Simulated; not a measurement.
# Co2F6, PBE with spin-orbit coupling: a self-consistent calculation at fixed positions

Program: an electronic-structure code (development build), plane waves with its own PAW datasets. The cell is a known structure type with other elements put in, at an estimated volume. It was generated, and needn't be a real material.

## Input

Lengths are in Å, energies in eV and positions fractional. Keys for the starting density, mixing and convergence are left out.

```yaml
crystal:
  lattice:
    - [2.21476, -1.569873, -3.986624]
    - [0.0, 2.714718, -3.986624]
    - [3.037021, 1.569873, 3.986624]
  atoms:
    - { symbol: Co, position: [0.0, 0.0, 0.0], spin: 3, spin_axis: [0.57828, 0.29892, 0.7591] }
    - { symbol: Co, position: [0.5, 0.5, 0.5], spin: -3, spin_axis: [0.57828, 0.29892, 0.7591] }
    - { symbol: F, position: [0.9, 0.6, 0.75] }
    - { symbol: F, position: [0.25, 0.9, 0.75] }
    - { symbol: F, position: [0.6, 0.25, 0.75] }
    - { symbol: F, position: [0.1, 0.4, 0.25] }
    - { symbol: F, position: [0.75, 0.1, 0.25] }
    - { symbol: F, position: [0.4, 0.75, 0.25] }
kpoints:
  mp_grid: { grid: [5, 5, 4], shift: [0.5, 0.5, 0.5] }
magnetization:
  noncollinear: true
  spin_orbit: true
scf:
  occupations: { method: fermi_dirac, width: 0.012 }
hamiltonian:
  pseudopotentials: { kind: paw_fr }
  xc: pbe
total_charge: 1
basis:
  ecutwfc: 420
```

## Result

- Free energy: -15104.5851 eV per cell, -1888.0731 eV per atom (its zero depends on the PAW datasets)
- Energy extrapolated to zero smearing: -15104.5832 eV per cell
- Valence electrons: 75
- k-points at the start of the run: 30
- Spin: spinor wavefunctions
- Total spin moment of the cell: about (-2.1, 4.0, 0.0) μB

Electrons near each atom are the smooth valence density's integral over a sphere (radii in Å: Co 1.39, F 0.96). The spheres may overlap, only waves up to 11 Å⁻¹ are summed, and the values aren't ionic charges. The spin moments are the program's own, under a smooth weight round each atom that overlaps its neighbours', so an atom can show some of a neighbour's spin and they needn't add up to the total.

| Atom | Electrons | Spin moment (x, y, z), μB |
|---|---|---|
| Co 1 | 16.92 | -1.39, 1.19, 2.24 |
| Co 2 | 16.92 | -0.17, 1.82, -2.24 |
| F 3 | 6.62 | -0.15, 0.29, 0.00 |
| F 4 | 6.62 | -0.14, 0.29, 0.00 |
| F 5 | 6.62 | -0.15, 0.28, 0.00 |
| F 6 | 6.62 | -0.15, 0.29, 0.00 |
| F 7 | 6.62 | -0.14, 0.29, 0.00 |
| F 8 | 6.62 | -0.15, 0.28, 0.00 |

Long-wave Fourier components of the smooth valence density, as its integral over the cell times exp(-iG·r), in electrons:

| h k l | d, Å | Re | Im |
|---|---|---|---|
| 1 1 0 | 3.542 | 28.1 | 0.00 |
| 0 1 -1 | 3.542 | 28.1 | 0.00 |
| 1 0 -1 | 3.542 | 28.1 | 0.00 |
| 0 1 1 | 2.608 | 20.9 | 0.00 |
| 1 0 1 | 2.608 | 20.9 | 0.00 |
| 1 1 -2 | 2.608 | 20.9 | 0.00 |
| 1 -1 0 | 2.412 | 7.73 | 0.00 |
| 1 2 -1 | 2.412 | 7.74 | 0.00 |
| 2 1 -1 | 2.412 | 7.74 | 0.00 |
| 0 0 2 | 2.226 | -5.75 | 0.00 |
| 1 -1 -1 | 2.120 | -21.5 | 0.00 |
| 1 -1 1 | 2.120 | 21.5 | 0.00 |
| 1 2 0 | 2.120 | 21.5 | 0.00 |
| 2 1 0 | 2.120 | -21.5 | 0.00 |

This state isn't known to be the ground state.
